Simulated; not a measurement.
# Cd4Sb4Pd4, PBE: a self-consistent calculation at fixed positions

Program: an electronic-structure code (development build), plane waves with its own PAW datasets. The cell is a known structure type with other elements put in, then strained and with its atoms displaced. It was generated, and needn't be a real material.

## Input

Lengths are in Å, energies in eV and positions fractional. Keys for the starting density, mixing and convergence are left out.

```yaml
crystal:
  lattice:
    - [4.415468, -0.171855, 0.092173]
    - [-2.35656, 3.862726, -0.039815]
    - [0.332309, 0.02611, 14.964106]
  atoms:
    - { symbol: Cd, position: [0.90657, 0.960379, 0.026269] }
    - { symbol: Cd, position: [0.95915, 0.956499, 0.497705] }
    - { symbol: Sb, position: [0.389386, 0.622947, 0.092482] }
    - { symbol: Sb, position: [0.705719, 0.403721, 0.60228] }
    - { symbol: Sb, position: [0.408656, 0.669337, 0.388516] }
    - { symbol: Sb, position: [0.678877, 0.325535, 0.891079] }
    - { symbol: Pd, position: [0.659309, 0.300792, 0.15745] }
    - { symbol: Pd, position: [0.289305, 0.593634, 0.680143] }
    - { symbol: Pd, position: [0.651919, 0.368324, 0.35928] }
    - { symbol: Pd, position: [0.353589, 0.649006, 0.846684] }
    - { symbol: Cd, position: [0.024933, 0.055975, 0.250897] }
    - { symbol: Cd, position: [0.041951, 0.008568, 0.72439] }
kpoints:
  mp_grid: { grid: [5, 5, 2], shift: [0.0, 0.5, 0.0] }
magnetization:
  spin_polarized: false
scf:
  occupations: { method: fermi_dirac }
  lower_state_search: "off"
hamiltonian:
  pseudopotentials: { kind: paw }
  xc: pbe
basis:
  ecutwfc: 420
```

## Result

- Free energy: -86842.3774 eV per cell, -7236.8648 eV per atom (its zero depends on the PAW datasets)
- Energy extrapolated to zero smearing: -86842.2731 eV per cell
- Valence electrons: 212
- k-points at the start of the run: 26
- Spin: not polarised

Electrons near each atom are the smooth valence density's integral over a sphere (radii in Å: Cd 1.40, Sb 1.40, Pd 1.40). The spheres may overlap, only waves up to 11 Å⁻¹ are summed, and the values aren't ionic charges.

| Atom | Electrons |
|---|---|
| Cd 1 | 19.21 |
| Cd 2 | 18.85 |
| Sb 3 | 13.64 |
| Sb 4 | 13.24 |
| Sb 5 | 13.51 |
| Sb 6 | 13.11 |
| Pd 7 | 17.35 |
| Pd 8 | 17.63 |
| Pd 9 | 17.61 |
| Pd 10 | 17.44 |
| Cd 11 | 18.75 |
| Cd 12 | 18.96 |

Long-wave Fourier components of the smooth valence density, as its integral over the cell times exp(-iG·r), in electrons:

| h k l | d, Å | Re | Im |
|---|---|---|---|
| 0 0 1 | 14.954 | -1.77 | -1.13 |
| 0 0 2 | 7.477 | -12.3 | -6.13 |
| 0 0 3 | 4.985 | 7.24 | -17.0 |
| 1 -1 0 | 3.938 | 31.2 | 9.39 |
| 1 -1 1 | 3.842 | -18.4 | 5.75 |
| 1 -1 -1 | 3.775 | 3.31 | 19.5 |
| 0 1 0 | 3.768 | 0.47 | -1.38 |
| 0 0 4 | 3.738 | -14.9 | 3.75 |
| 1 0 0 | 3.678 | 6.54 | 11.4 |
| 0 1 1 | 3.659 | -16.6 | -9.98 |
| 0 1 -1 | 3.649 | 20.2 | 7.45 |
| 1 0 1 | 3.604 | 14.0 | 6.79 |
| 1 0 -1 | 3.539 | -29.8 | -3.19 |
| 1 -1 2 | 3.537 | 5.28 | -7.98 |

This state isn't known to be the ground state.
